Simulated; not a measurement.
# Se4Cl4Hg6Cd, PBE: a self-consistent calculation at fixed positions

Program: an electronic-structure code (development build), plane waves with its own PAW datasets. The cell is a crystal's, with a point defect. It was generated, and needn't be a real material.

## Input

Lengths are in Å, energies in eV and positions fractional. Keys for the starting density, mixing and convergence are left out.

```yaml
crystal:
  lattice:
    - [-4.618821, 4.756917, 4.634644]
    - [4.707628, -4.612731, 4.579265]
    - [4.584764, 4.578674, -4.490458]
  atoms:
    - { symbol: Se, position: [0.523035, 0.524146, 0.527454] }
    - { symbol: Se, position: [0.48654, 0.000302, 0.969475] }
    - { symbol: Se, position: [0.933712, 0.512992, 0.965869] }
    - { symbol: Se, position: [0.030042, 0.97042, 0.526353] }
    - { symbol: Cl, position: [0.008712, 0.021758, 0.021593] }
    - { symbol: Cl, position: [0.500953, 0.980163, 0.472918] }
    - { symbol: Cl, position: [0.460161, 0.491036, 0.022849] }
    - { symbol: Cl, position: [0.008763, 0.46844, 0.513775] }
    - { symbol: Hg, position: [0.231233, 0.530625, 0.272447] }
    - { symbol: Hg, position: [0.744663, 0.941053, 0.186081] }
    - { symbol: Hg, position: [0.29326, 0.237813, 0.542786] }
    - { symbol: Hg, position: [0.205182, 0.767255, 0.918528] }
    - { symbol: Hg, position: [0.537008, 0.291315, 0.239798] }
    - { symbol: Hg, position: [0.945583, 0.186448, 0.731264] }
    - { symbol: Cd, position: [0.791158, 0.605769, 0.227586] }
kpoints:
  mp_grid: { grid: [3, 3, 3], shift: [0.5, 0.0, 0.0] }
magnetization:
  spin_polarized: false
scf:
  occupations: { method: fermi_dirac }
  lower_state_search: "off"
hamiltonian:
  pseudopotentials: { kind: paw }
  xc: pbe
basis:
  ecutwfc: 420
```

## Result

- Free energy: -117331.8026 eV per cell, -7822.1202 eV per atom (its zero depends on the PAW datasets)
- Energy extrapolated to zero smearing: -117331.7171 eV per cell
- Valence electrons: 232
- k-points at the start of the run: 14
- Spin: not polarised

Electrons near each atom are the smooth valence density's integral over a sphere (radii in Å: Se 1.40, Cl 1.28, Hg 1.40, Cd 1.40). The spheres may overlap, only waves up to 11 Å⁻¹ are summed, and the values aren't ionic charges.

| Atom | Electrons |
|---|---|
| Se 1 | 15.05 |
| Se 2 | 15.42 |
| Se 3 | 14.92 |
| Se 4 | 15.23 |
| Cl 5 | 6.16 |
| Cl 6 | 6.14 |
| Cl 7 | 6.29 |
| Cl 8 | 6.16 |
| Hg 9 | 18.47 |
| Hg 10 | 18.56 |
| Hg 11 | 18.64 |
| Hg 12 | 18.74 |
| Hg 13 | 18.71 |
| Hg 14 | 18.55 |
| Cd 15 | 18.92 |

Long-wave Fourier components of the smooth valence density, as its integral over the cell times exp(-iG·r), in electrons:

| h k l | d, Å | Re | Im |
|---|---|---|---|
| 1 0 0 | 6.660 | 4.69 | -4.77 |
| 1 -1 0 | 6.610 | 10.2 | -5.04 |
| 0 1 0 | 6.605 | -9.32 | -8.31 |
| 0 0 1 | 6.559 | 4.14 | -30.1 |
| 1 0 -1 | 6.478 | -21.0 | -13.8 |
| 0 1 -1 | 6.455 | -8.15 | 5.66 |
| 1 -1 1 | 4.666 | -64.0 | -15.5 |
| 1 -1 -1 | 4.645 | -42.2 | 6.48 |
| 1 1 -1 | 4.605 | -51.9 | -18.3 |
| 1 0 1 | 3.842 | 26.1 | 39.2 |
| 2 -1 0 | 3.836 | -0.65 | 27.2 |
| 1 1 0 | 3.833 | -0.18 | 17.0 |
| 0 1 1 | 3.825 | 17.5 | 49.6 |
| 1 -2 0 | 3.805 | -1.01 | 39.2 |

This state isn't known to be the ground state.
